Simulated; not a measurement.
# Tb3InN, PBE: a self-consistent calculation at fixed positions

Program: an electronic-structure code (development build), plane waves with its own PAW datasets. The cell is disordered. It was generated, and needn't be a real material.

## Input

Lengths are in Å, energies in eV and positions fractional. Keys for the starting density, mixing and convergence are left out.

```yaml
crystal:
  lattice:
    - [5.512875, 0.024147, -0.577969]
    - [0.359112, 4.545522, -0.820114]
    - [-0.375616, 0.420849, 4.675182]
  atoms:
    - { symbol: Tb, position: [0.568997, 0.480133, 0.275023] }
    - { symbol: Tb, position: [0.065223, 0.802568, 0.397762] }
    - { symbol: Tb, position: [0.674961, 0.94098, 0.829185] }
    - { symbol: In, position: [0.064329, 0.334992, 0.767767] }
    - { symbol: "N", position: [0.675864, 0.437794, 0.792958] }
kpoints:
  mp_grid: { grid: [4, 4, 4], shift: [0.5, 0.5, 0.0] }
magnetization:
  spin_polarized: false
scf:
  occupations: { method: fermi_dirac }
  lower_state_search: "off"
hamiltonian:
  pseudopotentials: { kind: paw }
  xc: pbe
basis:
  ecutwfc: 420
```

## Result

- Free energy: -35798.8566 eV per cell, -7159.7713 eV per atom (its zero depends on the PAW datasets)
- Energy extrapolated to zero smearing: -35797.7692 eV per cell
- Valence electrons: 75
- k-points at the start of the run: 32
- Spin: not polarised

Electrons near each atom are the smooth valence density's integral over a sphere (radii in Å: Tb 1.40, In 1.40, N 1.02). The spheres may overlap, only waves up to 11 Å⁻¹ are summed, and the values aren't ionic charges.

| Atom | Electrons |
|---|---|
| Tb 1 | 17.00 |
| Tb 2 | 17.02 |
| Tb 3 | 17.10 |
| In 4 | 11.68 |
| N 5 | 4.80 |

Long-wave Fourier components of the smooth valence density, as its integral over the cell times exp(-iG·r), in electrons:

| h k l | d, Å | Re | Im |
|---|---|---|---|
| 1 0 0 | 5.431 | 0.82 | 14.3 |
| 0 0 1 | 4.616 | -4.93 | 3.65 |
| 0 1 0 | 4.596 | -5.13 | 7.37 |
| 1 0 -1 | 3.866 | -2.47 | 3.90 |
| 1 1 0 | 3.664 | 7.57 | 6.86 |
| 0 1 -1 | 3.391 | -7.19 | -21.1 |
| 1 -1 0 | 3.371 | 7.78 | -2.19 |
| 1 0 1 | 3.248 | -17.0 | 14.0 |
| 1 1 -1 | 3.160 | -14.0 | 24.0 |
| 0 1 1 | 3.137 | 12.3 | 4.23 |
| 1 -1 -1 | 2.791 | 24.4 | 25.0 |
| 2 0 0 | 2.715 | 10.8 | -32.5 |
| 1 -1 1 | 2.658 | -25.9 | 4.35 |
| 1 1 1 | 2.647 | -9.73 | -27.4 |

This state isn't known to be the ground state.
